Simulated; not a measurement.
# NiNa2F6, LDA +U: a self-consistent calculation at fixed positions

Program: an electronic-structure code (development build), plane waves with its own PAW datasets. The cell is a crystal's, with a point defect. It was generated, and needn't be a real material.

## Input

Lengths are in Å, energies in eV and positions fractional. Keys for the starting density, mixing and convergence are left out.

```yaml
crystal:
  lattice:
    - [2.95201, 0.023255, -0.037747]
    - [1.437418, -5.026718, -0.039844]
    - [0.092129, -0.030845, -7.642871]
  atoms:
    - { symbol: Ni, position: [0.025295, 0.959021, 0.007927], spin: 2.0 }
    - { symbol: Na, position: [0.269694, 0.511665, 0.71157] }
    - { symbol: Na, position: [0.754811, 0.532457, 0.246461] }
    - { symbol: F, position: [0.938834, 0.165389, 0.793773] }
    - { symbol: F, position: [0.065889, 0.845219, 0.247539] }
    - { symbol: F, position: [0.682273, 0.719411, 0.96414] }
    - { symbol: F, position: [0.434323, 0.243938, 0.418556] }
    - { symbol: F, position: [0.396382, 0.197998, 0.037144] }
    - { symbol: F, position: [0.529983, 0.79496, 0.536249] }
kpoints:
  mp_grid: { grid: [6, 4, 3], shift: [0.5, 0.5, 0.0] }
magnetization:
  spin_polarized: true
scf:
  occupations: { method: fermi_dirac }
hamiltonian:
  pseudopotentials: { kind: paw }
  xc: lda
  hubbard: { projectors: atomic, sites: [{ species: Ni, l: d, u_eff: 3.07 }] }
basis:
  ecutwfc: 420
```

## Result

- Free energy: -13465.7495 eV per cell, -1496.1944 eV per atom (its zero depends on the PAW datasets)
- Energy extrapolated to zero smearing: -13465.6845 eV per cell
- Valence electrons: 78
- k-points at the start of the run: 36
- Spin: collinear
- Total spin moment of the cell: about 0.0 μB

Electrons near each atom are the smooth valence density's integral over a sphere (radii in Å: Ni 1.38, Na 1.40, F 0.96). The spheres may overlap, only waves up to 11 Å⁻¹ are summed, and the values aren't ionic charges. The spin moments are the program's own, from other spheres that don't overlap.

| Atom | Electrons | Spin moment, μB |
|---|---|---|
| Ni 1 | 18.29 | 0.95 |
| Na 2 | 8.28 | 0.00 |
| Na 3 | 8.48 | 0.00 |
| F 4 | 6.60 | -0.05 |
| F 5 | 6.61 | -0.06 |
| F 6 | 6.70 | 0.07 |
| F 7 | 6.43 | -0.52 |
| F 8 | 6.67 | 0.08 |
| F 9 | 6.44 | -0.51 |

Eigenvalues of the Hubbard occupation matrices (spin up; spin down):

- Ni 1 3d: 0.66 0.99 1.00 1.00 1.00; 0.30 0.46 0.99 1.00 1.00

Long-wave Fourier components of the smooth valence density, as the integral over the cell of the density times exp(-iG·r), in electrons:

| h k l | d, Å | Re | Im |
|---|---|---|---|
| 0 0 1 | 7.641 | 17.6 | -3.19 |
| 0 1 0 | 5.038 | 9.83 | 5.86 |
| 0 1 1 | 4.222 | 20.4 | 0.66 |
| 0 1 -1 | 4.190 | 11.5 | 3.70 |
| 0 0 2 | 3.820 | 9.00 | 0.24 |
| 0 1 2 | 3.057 | 27.6 | 4.87 |
| 0 1 -2 | 3.032 | 16.3 | 1.53 |
| 1 0 0 | 2.844 | 5.63 | -1.66 |
| 1 1 0 | 2.820 | 7.98 | 0.85 |
| 1 0 1 | 2.684 | 22.4 | 2.42 |
| 1 1 1 | 2.668 | 7.37 | 1.37 |
| 1 0 -1 | 2.647 | 11.2 | 2.58 |
| 1 1 -1 | 2.623 | 11.2 | -3.07 |
| 0 0 3 | 2.547 | 15.6 | -0.51 |

This state isn't known to be the ground state.
